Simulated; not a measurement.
# B8Ni6Sc, PBEsol: a self-consistent calculation at fixed positions

Program: an electronic-structure code (development build), plane waves with its own PAW datasets. The cell is a crystal's, with a point defect. It was generated, and needn't be a real material.

## Input

Lengths are in Å, energies in eV and positions fractional. Keys for the starting density, mixing and convergence are left out.

```yaml
crystal:
  lattice:
    - [2.848402, 0.041016, -0.016798]
    - [1.342199, -5.604409, -0.104845]
    - [0.055905, -0.160551, -9.537467]
  atoms:
    - { symbol: B, position: [0.616782, 0.703982, 0.785672] }
    - { symbol: B, position: [0.469135, 0.300598, 0.244046] }
    - { symbol: Ni, position: [0.283458, 0.600268, 0.410469] }
    - { symbol: Ni, position: [0.79399, 0.399299, 0.900116] }
    - { symbol: Ni, position: [0.909406, 0.382923, 0.619507] }
    - { symbol: Ni, position: [0.234362, 0.61187, 0.11325] }
    - { symbol: B, position: [0.325499, 0.288329, 0.753226] }
    - { symbol: B, position: [0.640278, 0.689359, 0.21614] }
    - { symbol: Sc, position: [0.525388, 0.019859, 0.51007] }
    - { symbol: B, position: [0.127766, 0.684864, 0.901286] }
    - { symbol: B, position: [0.921695, 0.264005, 0.392307] }
    - { symbol: B, position: [0.818032, 0.298085, 0.128614] }
    - { symbol: B, position: [0.114562, 0.682953, 0.594028] }
    - { symbol: Ni, position: [0.008795, 4.9e-05, 0.745765] }
    - { symbol: Ni, position: [0.914639, 0.038473, 0.254304] }
kpoints:
  mp_grid: { grid: [6, 3, 2], shift: [0.0, 0.0, 0.0] }
magnetization:
  spin_polarized: false
scf:
  occupations: { method: fermi_dirac }
  lower_state_search: "off"
hamiltonian:
  pseudopotentials: { kind: paw }
  xc: pbesol
basis:
  ecutwfc: 420
```

## Result

- Free energy: -38157.3514 eV per cell, -2543.8234 eV per atom (its zero depends on the PAW datasets)
- Energy extrapolated to zero smearing: -38157.2287 eV per cell
- Valence electrons: 143
- k-points at the start of the run: 20
- Spin: not polarised

Electrons near each atom are the smooth valence density's integral over a sphere (radii in Å: B 1.15, Ni 1.38, Sc 1.40). The spheres may overlap, only waves up to 11 Å⁻¹ are summed, and the values aren't ionic charges.

| Atom | Electrons |
|---|---|
| B 1 | 2.98 |
| B 2 | 3.68 |
| Ni 3 | 17.97 |
| Ni 4 | 18.14 |
| Ni 5 | 18.47 |
| Ni 6 | 18.58 |
| B 7 | 3.19 |
| B 8 | 3.23 |
| Sc 9 | 10.04 |
| B 10 | 2.94 |
| B 11 | 3.06 |
| B 12 | 3.26 |
| B 13 | 2.90 |
| Ni 14 | 18.03 |
| Ni 15 | 18.54 |

Long-wave Fourier components of the smooth valence density, as its integral over the cell times exp(-iG·r), in electrons:

| h k l | d, Å | Re | Im |
|---|---|---|---|
| 0 0 1 | 9.533 | -10.3 | 1.51 |
| 0 1 0 | 5.621 | -15.4 | -5.95 |
| 0 1 1 | 4.916 | 5.61 | 2.41 |
| 0 1 -1 | 4.771 | -25.6 | 2.10 |
| 0 0 2 | 4.766 | -14.3 | -3.25 |
| 0 1 2 | 3.698 | -31.6 | 5.16 |
| 0 1 -2 | 3.575 | -31.1 | 6.13 |
| 0 0 3 | 3.178 | -8.35 | 0.26 |
| 0 2 0 | 2.810 | 34.3 | -8.75 |
| 0 1 3 | 2.808 | 27.0 | -6.10 |
| 1 0 0 | 2.780 | 31.5 | 1.14 |
| 1 1 0 | 2.741 | 38.2 | -0.46 |
| 0 1 -3 | 2.727 | -29.6 | -8.47 |
| 0 2 1 | 2.721 | -41.3 | 4.98 |

This state isn't known to be the ground state.
